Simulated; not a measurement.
# AuLu, a composed functional: a self-consistent calculation at fixed positions

Program: an electronic-structure code (development build), plane waves with its own PAW datasets. The cell matches entry 1510226 of the Crystallography Open Database, at 1.042 times its volume per atom.

## Input

Lengths are in Å, energies in eV and positions fractional. Keys for the starting density, mixing and convergence are left out.

```yaml
crystal:
  lattice:
    - [3.54397, 0.0, 0.0]
    - [0.0, 3.54397, 0.0]
    - [0.0, 0.0, 3.54397]
  atoms:
    - { symbol: Au, position: [0.0, 0.0, 0.0] }
    - { symbol: Lu, position: [0.5, 0.5, 0.5] }
kpoints:
  mp_grid: { grid: [3, 3, 3], shift: [0, 0, 0] }
magnetization:
  spin_polarized: false
scf:
  occupations: { method: fermi_dirac }
hamiltonian:
  pseudopotentials: { kind: paw }
  xc:
    exchange: pbe
    correlation: pbe
    exx: { coeff: 0.12, omega: 0.33 }
basis:
  ecutwfc: 420
```

## Result

The hybrid ran on the mesh above. Its free energy and density were then corrected to a 5×5×5 mesh, by adding the change that a PBE run showed between the two meshes.

- Free energy: -27884.6310 eV per cell, -13942.3155 eV per atom (its zero depends on the PAW datasets)
- Valence electrons: 44
- k-points at the start of the run: 4
- Spin: not polarised

Electrons near each atom are the smooth valence density's integral over a sphere (radii in Å: Au 1.40, Lu 1.40). The spheres may overlap, only waves up to 11 Å⁻¹ are summed, and the values aren't ionic charges.

| Atom | Electrons |
|---|---|
| Au 1 | 17.94 |
| Lu 2 | 22.81 |

Long-wave Fourier components of the smooth valence density, as its integral over the cell times exp(-iG·r), in electrons:

| h k l | d, Å | Re | Im |
|---|---|---|---|
| 0 0 1 | 3.544 | -5.33 | 0.00 |
| 0 1 0 | 3.544 | -5.33 | 0.00 |
| 1 0 0 | 3.544 | -5.33 | 0.00 |
| 0 1 1 | 2.506 | 24.9 | 0.00 |
| 0 1 -1 | 2.506 | 24.9 | 0.00 |
| 1 0 1 | 2.506 | 24.9 | 0.00 |
| 1 0 -1 | 2.506 | 24.9 | 0.00 |
| 1 1 0 | 2.506 | 24.9 | 0.00 |
| 1 -1 0 | 2.506 | 24.9 | 0.00 |
| 1 1 1 | 2.046 | -5.69 | 0.00 |
| 1 1 -1 | 2.046 | -5.69 | 0.00 |
| 1 -1 1 | 2.046 | -5.69 | 0.00 |
| 1 -1 -1 | 2.046 | -5.69 | 0.00 |
| 0 0 2 | 1.772 | 16.5 | 0.00 |

This state isn't known to be the ground state.
